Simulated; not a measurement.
# W4Sc2, PBEsol: a self-consistent calculation at fixed positions

Program: an electronic-structure code (development build), plane waves with its own PAW datasets. The cell is a known structure type with other elements put in, then strained and with its atoms displaced. It was generated, and needn't be a real material.

## Input

Lengths are in Å, energies in eV and positions fractional. Keys for the starting density, mixing and convergence are left out.

```yaml
crystal:
  lattice:
    - [-0.011289, 3.899238, 3.894728]
    - [3.906905, -0.040578, 3.924017]
    - [3.892579, 3.914201, -0.026252]
  atoms:
    - { symbol: W, position: [0.62528, 0.627346, 0.631177] }
    - { symbol: W, position: [0.120879, 0.628026, 0.622731] }
    - { symbol: W, position: [0.634092, 0.632454, 0.113136] }
    - { symbol: W, position: [0.617621, 0.13257, 0.618936] }
    - { symbol: Sc, position: [0.010727, 0.998485, 0.99656] }
    - { symbol: Sc, position: [0.242311, 0.25985, 0.25542] }
kpoints:
  mp_grid: { grid: [4, 4, 4], shift: [0.0, 0.0, 0.0] }
magnetization:
  spin_polarized: false
scf:
  occupations: { method: tetrahedron }
  lower_state_search: "off"
hamiltonian:
  pseudopotentials: { kind: paw }
  xc: pbesol
basis:
  ecutwfc: 420
```

## Result

- Free energy: -45247.9450 eV per cell, -7541.3242 eV per atom (its zero depends on the PAW datasets)
- Valence electrons: 78
- k-points at the start of the run: 36
- Spin: not polarised

Electrons near each atom are the smooth valence density's integral over a sphere (radii in Å: W 1.40, Sc 1.40). The spheres may overlap, only waves up to 11 Å⁻¹ are summed, and the values aren't ionic charges.

| Atom | Electrons |
|---|---|
| W 1 | 12.46 |
| W 2 | 12.46 |
| W 3 | 12.44 |
| W 4 | 12.43 |
| Sc 5 | 9.44 |
| Sc 6 | 9.44 |

Long-wave Fourier components of the smooth valence density, as its integral over the cell times exp(-iG·r), in electrons:

| h k l | d, Å | Re | Im |
|---|---|---|---|
| 0 1 0 | 4.557 | -6.64 | 6.70 |
| 0 0 1 | 4.535 | -6.18 | 6.99 |
| 1 0 0 | 4.512 | -5.63 | 6.02 |
| 1 1 1 | 4.494 | -5.29 | -7.23 |
| 1 0 1 | 3.927 | -0.14 | -0.43 |
| 1 1 0 | 3.922 | -1.22 | -0.29 |
| 0 1 1 | 3.905 | -0.70 | 0.98 |
| 0 1 -1 | 2.795 | 11.9 | 1.11 |
| 1 -1 0 | 2.778 | 11.7 | -0.72 |
| 1 2 1 | 2.768 | 11.7 | -0.72 |
| 1 0 -1 | 2.767 | 11.7 | 1.06 |
| 1 1 2 | 2.760 | 11.7 | 0.47 |
| 2 1 1 | 2.756 | 11.6 | -0.54 |
| 1 -1 1 | 2.380 | 13.8 | -11.6 |

This state isn't known to be the ground state.
